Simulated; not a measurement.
# Tl2IrSn, PBEsol with spin-orbit coupling: a self-consistent calculation at fixed positions

Program: an electronic-structure code (development build), plane waves with its own PAW datasets. The cell is a known structure type with other elements put in, then strained and with its atoms displaced. It was generated, and needn't be a real material.

## Input

Lengths are in Å, energies in eV and positions fractional. Keys for the starting density, mixing and convergence are left out.

```yaml
crystal:
  lattice:
    - [0.079379, 3.463201, 3.624192]
    - [3.575681, -0.018239, 3.72181]
    - [3.50534, 3.490478, 0.052102]
  atoms:
    - { symbol: Tl, position: [0.25521, 0.237111, 0.257532] }
    - { symbol: Tl, position: [0.738512, 0.769386, 0.793217] }
    - { symbol: Ir, position: [0.06602, 0.947491, 0.972875], spin: 1, spin_axis: [0.70857, 0.70556, 0.01053] }
    - { symbol: Sn, position: [0.444317, 0.544159, 0.487845] }
kpoints:
  mp_grid: { grid: [5, 4, 5], shift: [0.5, 0.5, 0.0] }
magnetization:
  noncollinear: true
  spin_orbit: true
scf:
  occupations: { method: cold, width: 0.1379 }
hamiltonian:
  pseudopotentials: { kind: paw_fr }
  xc: pbesol
basis:
  ecutwfc: 420
```

## Result

- Free energy: -40441.1217 eV per cell, -10110.2804 eV per atom (its zero depends on the PAW datasets)
- Energy extrapolated to zero smearing: -40441.1210 eV per cell
- Valence electrons: 57
- k-points at the start of the run: 100
- Spin: spinor wavefunctions, with every site's spin moment under 0.01 μB

Electrons near each atom are the smooth valence density's integral over a sphere (radii in Å: Tl 1.40, Ir 1.40, Sn 1.40). The spheres may overlap, only waves up to 11 Å⁻¹ are summed, and the values aren't ionic charges.

| Atom | Electrons |
|---|---|
| Tl 1 | 11.38 |
| Tl 2 | 11.44 |
| Ir 3 | 15.71 |
| Sn 4 | 12.23 |

Long-wave Fourier components of the smooth valence density, as its integral over the cell times exp(-iG·r), in electrons:

| h k l | d, Å | Re | Im |
|---|---|---|---|
| 0 1 0 | 4.160 | 4.10 | 6.90 |
| 1 1 1 | 4.132 | -0.23 | 0.05 |
| 0 0 1 | 4.054 | 4.35 | 1.06 |
| 1 0 0 | 4.013 | 1.12 | -8.49 |
| 1 1 0 | 3.644 | 4.54 | -0.31 |
| 0 1 1 | 3.498 | 3.54 | 6.46 |
| 1 0 1 | 3.486 | 3.55 | 3.22 |
| 1 2 1 | 2.578 | 25.5 | 0.53 |
| 0 1 -1 | 2.535 | 25.6 | 0.48 |
| 2 1 1 | 2.503 | 24.4 | -0.92 |
| 1 1 2 | 2.473 | 24.1 | 0.26 |
| 1 0 -1 | 2.473 | 23.5 | -0.72 |
| 1 -1 0 | 2.466 | 21.8 | -1.07 |
| 1 2 0 | 2.213 | -0.67 | 2.85 |

This state isn't known to be the ground state.
